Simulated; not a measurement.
# Mg4Sr4, PBE: a self-consistent calculation at fixed positions

Program: an electronic-structure code (development build), plane waves with its own PAW datasets. The cell is strained, with displaced atoms. It was generated, and needn't be a real material.

## Input

Lengths are in Å, energies in eV and positions fractional. Keys for the starting density, mixing and convergence are left out.

```yaml
crystal:
  lattice:
    - [3.939911, 3.941476, -3.939908]
    - [-3.939403, 3.940441, 3.939381]
    - [3.939333, -1.0e-05, 3.93932]
  atoms:
    - { symbol: Mg, position: [0.045735, 0.992067, 0.01964] }
    - { symbol: Mg, position: [0.539637, 0.523003, 0.999302] }
    - { symbol: Mg, position: [0.706751, 0.210343, 0.527172] }
    - { symbol: Mg, position: [0.272833, 0.756607, 0.537172] }
    - { symbol: Sr, position: [0.238779, 0.224419, 0.496318] }
    - { symbol: Sr, position: [0.756925, 0.784986, 0.472019] }
    - { symbol: Sr, position: [0.464752, 0.987502, 0.958393] }
    - { symbol: Sr, position: [0.996055, 0.483476, 0.007728] }
kpoints:
  mp_grid: { grid: [3, 3, 3], shift: [0.5, 0.5, 0.5] }
magnetization:
  spin_polarized: false
scf:
  occupations: { method: cold, width: 0.0403 }
  lower_state_search: "off"
hamiltonian:
  pseudopotentials: { kind: paw }
  xc: pbe
basis:
  ecutwfc: 420
```

## Result

- Free energy: -21870.5678 eV per cell, -2733.8210 eV per atom (its zero depends on the PAW datasets)
- Energy extrapolated to zero smearing: -21870.5670 eV per cell
- Valence electrons: 80
- k-points at the start of the run: 14
- Spin: not polarised

Electrons near each atom are the smooth valence density's integral over a sphere (radii in Å: Mg 1.40, Sr 1.40). The spheres may overlap, only waves up to 11 Å⁻¹ are summed, and the values aren't ionic charges.

| Atom | Electrons |
|---|---|
| Mg 1 | 8.97 |
| Mg 2 | 8.87 |
| Mg 3 | 8.93 |
| Mg 4 | 8.94 |
| Sr 5 | 8.10 |
| Sr 6 | 8.10 |
| Sr 7 | 8.16 |
| Sr 8 | 8.06 |

Long-wave Fourier components of the smooth valence density, as its integral over the cell times exp(-iG·r), in electrons:

| h k l | d, Å | Re | Im |
|---|---|---|---|
| 1 0 0 | 6.435 | -2.72 | -2.17 |
| 0 1 0 | 6.434 | 5.85 | 1.75 |
| 1 -1 0 | 5.572 | -0.55 | -3.01 |
| 0 0 1 | 5.571 | 0.14 | 2.62 |
| 1 0 -1 | 4.212 | 1.23 | 2.33 |
| 1 0 1 | 4.212 | 4.38 | -4.90 |
| 0 1 -1 | 4.212 | -5.13 | 0.34 |
| 0 1 1 | 4.212 | -4.60 | 2.47 |
| 1 1 0 | 3.941 | 6.30 | -4.80 |
| 1 -1 1 | 3.939 | 7.18 | -11.4 |
| 1 -1 -1 | 3.939 | 7.32 | 1.61 |
| 2 -1 0 | 3.360 | 1.90 | 0.35 |
| 1 -2 0 | 3.360 | 1.33 | -3.96 |
| 2 0 0 | 3.218 | -1.11 | -7.08 |

This state isn't known to be the ground state.
